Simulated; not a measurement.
# TlDy2CoO5, RPBE: a self-consistent calculation at fixed positions

Program: an electronic-structure code (development build), plane waves with its own PAW datasets. The cell is a known structure type with other elements put in, at an estimated volume. It was generated, and needn't be a real material.

## Input

Lengths are in Å, energies in eV and positions fractional. Keys for the starting density, mixing and convergence are left out.

```yaml
crystal:
  lattice:
    - [0.0, 5.773437, 0.0]
    - [3.739092, 0.0, 0.0]
    - [1.869546, 2.886719, -5.732611]
  atoms:
    - { symbol: Tl, position: [0.0, 0.0, 0.0] }
    - { symbol: Dy, position: [0.7036, 0.2036, 0.5928] }
    - { symbol: Dy, position: [0.2964, 0.7964, 0.4072] }
    - { symbol: Co, position: [0.5, 0.5, 0.0] }
    - { symbol: O, position: [0.5, 0.0, 0.0] }
    - { symbol: O, position: [0.109, 0.351, 0.298] }
    - { symbol: O, position: [0.593, 0.351, 0.298] }
    - { symbol: O, position: [0.891, 0.649, 0.702] }
    - { symbol: O, position: [0.407, 0.649, 0.702] }
kpoints:
  mp_grid: { grid: [4, 5, 3], shift: [0.0, 0.0, 0.5] }
magnetization:
  spin_polarized: false
scf:
  occupations: { method: gaussian, width: 0.0181 }
  lower_state_search: "off"
hamiltonian:
  pseudopotentials: { kind: paw }
  xc: rpbe
basis:
  ecutwfc: 420
```

## Result

- Free energy: -40666.4614 eV per cell, -4518.4957 eV per atom (its zero depends on the PAW datasets)
- Energy extrapolated to zero smearing: -40666.4557 eV per cell
- Valence electrons: 100
- k-points at the start of the run: 31
- Spin: not polarised

Electrons near each atom are the smooth valence density's integral over a sphere (radii in Å: Tl 1.40, Dy 1.40, Co 1.39, O 0.95). The spheres may overlap, only waves up to 11 Å⁻¹ are summed, and the values aren't ionic charges.

| Atom | Electrons |
|---|---|
| Tl 1 | 11.15 |
| Dy 2 | 18.01 |
| Dy 3 | 18.01 |
| Co 4 | 16.99 |
| O 5 | 5.72 |
| O 6 | 5.60 |
| O 7 | 5.60 |
| O 8 | 5.60 |
| O 9 | 5.60 |

Long-wave Fourier components of the smooth valence density, as its integral over the cell times exp(-iG·r), in electrons:

| h k l | d, Å | Re | Im |
|---|---|---|---|
| 0 0 1 | 5.733 | -3.62 | 0.00 |
| 1 0 0 | 5.157 | -20.5 | 0.00 |
| 1 0 1 | 5.157 | -20.5 | 0.00 |
| 0 1 0 | 3.555 | -4.08 | 0.00 |
| 0 1 1 | 3.555 | -4.08 | 0.00 |
| 1 0 2 | 3.187 | 11.1 | 0.00 |
| 1 0 -1 | 3.187 | 11.1 | 0.00 |
| 1 1 1 | 3.138 | -9.84 | 0.00 |
| 1 -1 0 | 3.138 | -9.84 | 0.00 |
| 2 0 1 | 2.887 | 30.3 | 0.00 |
| 0 0 2 | 2.866 | 18.4 | 0.00 |
| 1 1 0 | 2.753 | 33.6 | 0.00 |
| 1 1 2 | 2.753 | 33.6 | 0.00 |
| 1 -1 1 | 2.753 | 33.6 | 0.00 |

This state isn't known to be the ground state.
